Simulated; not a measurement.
# NPr, r2SCAN: a self-consistent calculation at fixed positions

Program: an electronic-structure code (development build), plane waves with its own PAW datasets. The cell matches entry 1538272 of the Crystallography Open Database, at 1.138 times its volume per atom.

## Input

Lengths are in Å, energies in eV and positions fractional. Keys for the starting density, mixing and convergence are left out.

```yaml
crystal:
  lattice:
    - [0.0, 2.670044, 2.670044]
    - [2.670044, 0.0, 2.670044]
    - [2.670044, 2.670044, 0.0]
  atoms:
    - { symbol: "N", position: [0.0, 0.0, 0.0] }
    - { symbol: Pr, position: [0.5, 0.5, 0.5] }
kpoints:
  mp_grid: { grid: [6, 6, 6], shift: [0.0, 0.0, 0.0] }
magnetization:
  spin_polarized: false
scf:
  occupations: { method: tetrahedron }
  lower_state_search: standard
hamiltonian:
  pseudopotentials: { kind: paw }
  xc: r2scan
basis:
  ecutwfc: 500
```

## Result

- Free energy: -7335.1741 eV per cell, -3667.5871 eV per atom (its zero depends on the PAW datasets)
- Valence electrons: 18
- k-points at the start of the run: 16
- Spin: not polarised

Electrons near each atom are the smooth valence density's integral over a sphere (radii in Å: N 1.02, Pr 1.40). The spheres may overlap, only waves up to 11 Å⁻¹ are summed, and the values aren't ionic charges.

| Atom | Electrons |
|---|---|
| N 1 | 4.67 |
| Pr 2 | 10.31 |

Long-wave Fourier components of the smooth valence density, as its integral over the cell times exp(-iG·r), in electrons:

| h k l | d, Å | Re | Im |
|---|---|---|---|
| 0 1 0 | 3.083 | -2.19 | 0.00 |
| 1 0 0 | 3.083 | -2.19 | 0.00 |
| 1 1 1 | 3.083 | -2.19 | 0.00 |
| 0 0 1 | 3.083 | -2.19 | 0.00 |
| 0 1 1 | 2.670 | 7.76 | 0.00 |
| 1 0 1 | 2.670 | 7.76 | 0.00 |
| 1 1 0 | 2.670 | 7.76 | 0.00 |
| 1 1 2 | 1.888 | 3.72 | 0.00 |
| 1 -1 0 | 1.888 | 3.72 | 0.00 |
| 0 1 -1 | 1.888 | 3.72 | 0.00 |
| 1 0 -1 | 1.888 | 3.72 | 0.00 |
| 1 2 1 | 1.888 | 3.72 | 0.00 |
| 2 1 1 | 1.888 | 3.72 | 0.00 |
| 0 2 1 | 1.610 | 0.24 | 0.00 |

This state isn't known to be the ground state.
